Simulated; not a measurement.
# O4Na2Mn2, r2SCAN: a self-consistent calculation at fixed positions

Program: an electronic-structure code (development build), plane waves with its own PAW datasets. The cell matches entry 1527918 of the Crystallography Open Database, at 0.999 times its volume per atom.

## Input

Lengths are in Å, energies in eV and positions fractional. Keys for the starting density, mixing and convergence are left out.

```yaml
crystal:
  lattice:
    - [2.81426118, 1.42962468, 0.0]
    - [2.81426118, -1.42962468, 0.0]
    - [4.48932143, 0.0, -10.62768993]
  atoms:
    - { symbol: O, position: [0.278, 0.278, 0.1025], spin: 0.0 }
    - { symbol: O, position: [0.278, 0.278, 0.6025], spin: 0.0 }
    - { symbol: O, position: [0.722, 0.722, 0.3975], spin: 0.0 }
    - { symbol: O, position: [0.722, 0.722, 0.8975], spin: 0.0 }
    - { symbol: Na, position: [0.5, 0.5, 0.25], spin: 0.0 }
    - { symbol: Na, position: [0.5, 0.5, 0.75], spin: 0.0 }
    - { symbol: Mn, position: [0.0, 0.0, 0.0], spin: 4.5 }
    - { symbol: Mn, position: [0.0, 0.0, 0.5], spin: -4.5 }
kpoints:
  mp_grid: { grid: [7, 7, 2], shift: [0.0, 0.0, 0.0] }
magnetization:
  spin_polarized: true
scf:
  occupations: { method: gaussian, width: 0.1473 }
hamiltonian:
  pseudopotentials: { kind: paw }
  xc: r2scan
basis:
  ecutwfc: 500
```

## Result

- Free energy: -13065.4499 eV per cell, -1633.1812 eV per atom (its zero depends on the PAW datasets)
- Energy extrapolated to zero smearing: -13065.4499 eV per cell
- Valence electrons: 72
- k-points at the start of the run: 32
- Spin: collinear
- Total spin moment of the cell: about 0.0 μB

Electrons near each atom are the smooth valence density's integral over a sphere (radii in Å: O 0.95, Na 1.40, Mn 1.40). The spheres may overlap, only waves up to 11 Å⁻¹ are summed, and the values aren't ionic charges. The spin moments are the program's own, from other spheres that don't overlap.

| Atom | Electrons | Spin moment, μB |
|---|---|---|
| O 1 | 5.74 | 0.08 |
| O 2 | 5.74 | -0.08 |
| O 3 | 5.74 | -0.08 |
| O 4 | 5.74 | 0.08 |
| Na 5 | 8.55 | 0.00 |
| Na 6 | 8.55 | 0.00 |
| Mn 7 | 14.85 | 3.33 |
| Mn 8 | 14.85 | -3.33 |

Long-wave Fourier components of the smooth valence density, as its integral over the cell times exp(-iG·r), in electrons:

| h k l | d, Å | Re | Im |
|---|---|---|---|
| 0 0 2 | 5.314 | 16.2 | 0.00 |
| 1 1 2 | 2.798 | 7.82 | 0.00 |
| 0 0 4 | 2.657 | 17.5 | 0.00 |
| 1 1 0 | 2.592 | 15.9 | 0.00 |
| 0 1 0 | 2.504 | 3.14 | 0.00 |
| 1 0 0 | 2.504 | 3.14 | 0.00 |
| 1 0 2 | 2.449 | 14.7 | 0.00 |
| 0 1 2 | 2.449 | 14.7 | 0.00 |
| 1 1 4 | 2.374 | 44.0 | 0.00 |
| 0 1 -2 | 2.117 | 38.9 | 0.00 |
| 1 0 -2 | 2.117 | 38.9 | 0.00 |
| 1 1 -2 | 2.038 | -2.80 | 0.00 |
| 1 0 4 | 2.022 | -0.22 | 0.00 |
| 0 1 4 | 2.022 | -0.22 | 0.00 |

This state isn't known to be the ground state.
